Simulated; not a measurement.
# Y4Zn3, PBE: a self-consistent calculation at fixed positions

Program: an electronic-structure code (development build), plane waves with its own PAW datasets. The cell is a crystal's, with a point defect. It was generated, and needn't be a real material.

## Input

Lengths are in Å, energies in eV and positions fractional. Keys for the starting density, mixing and convergence are left out.

```yaml
crystal:
  lattice:
    - [7.128211, 0.145174, 0.093089]
    - [0.145174, 7.060283, 0.088429]
    - [0.046545, 0.044215, 3.543905]
  atoms:
    - { symbol: "Y", position: [0.014474, 0.992709, 0.96866] }
    - { symbol: "Y", position: [0.001822, 0.518527, 0.022521] }
    - { symbol: "Y", position: [0.534868, 0.974182, 0.974319] }
    - { symbol: "Y", position: [0.491398, 0.514931, 0.970147] }
    - { symbol: Zn, position: [0.239235, 0.760174, 0.484455] }
    - { symbol: Zn, position: [0.745876, 0.25636, 0.474298] }
    - { symbol: Zn, position: [0.744512, 0.753139, 0.515974] }
kpoints:
  mp_grid: { grid: [3, 3, 5], shift: [0.5, 0.0, 0.0] }
magnetization:
  spin_polarized: false
scf:
  occupations: { method: fermi_dirac }
  lower_state_search: "off"
hamiltonian:
  pseudopotentials: { kind: paw }
  xc: pbe
basis:
  ecutwfc: 420
```

## Result

- Free energy: -25352.8667 eV per cell, -3621.8381 eV per atom (its zero depends on the PAW datasets)
- Energy extrapolated to zero smearing: -25352.7425 eV per cell
- Valence electrons: 80
- k-points at the start of the run: 23
- Spin: not polarised

Electrons near each atom are the smooth valence density's integral over a sphere (radii in Å: Y 1.40, Zn 1.40). The spheres may overlap, only waves up to 11 Å⁻¹ are summed, and the values aren't ionic charges.

| Atom | Electrons |
|---|---|
| Y 1 | 8.88 |
| Y 2 | 8.85 |
| Y 3 | 8.94 |
| Y 4 | 8.88 |
| Zn 5 | 11.36 |
| Zn 6 | 11.22 |
| Zn 7 | 11.41 |

Long-wave Fourier components of the smooth valence density, as its integral over the cell times exp(-iG·r), in electrons:

| h k l | d, Å | Re | Im |
|---|---|---|---|
| 1 0 0 | 7.122 | 0.27 | 11.8 |
| 0 1 0 | 7.054 | 0.47 | 15.1 |
| 1 1 0 | 5.116 | 10.5 | 0.56 |
| 1 -1 0 | 4.914 | -9.82 | 0.73 |
| 2 0 0 | 3.561 | -3.47 | -5.64 |
| 0 0 1 | 3.542 | -3.23 | 1.03 |
| 0 2 0 | 3.527 | -3.51 | 2.24 |
| 2 1 0 | 3.232 | 0.81 | -10.3 |
| 1 2 0 | 3.213 | -0.10 | -9.92 |
| 1 0 1 | 3.204 | -0.33 | -9.81 |
| 0 1 1 | 3.197 | -2.09 | -4.57 |
| 1 0 -1 | 3.140 | 0.46 | -6.41 |
| 0 1 -1 | 3.135 | 1.23 | -7.94 |
| 2 -1 0 | 3.128 | -2.70 | 2.52 |

This state isn't known to be the ground state.
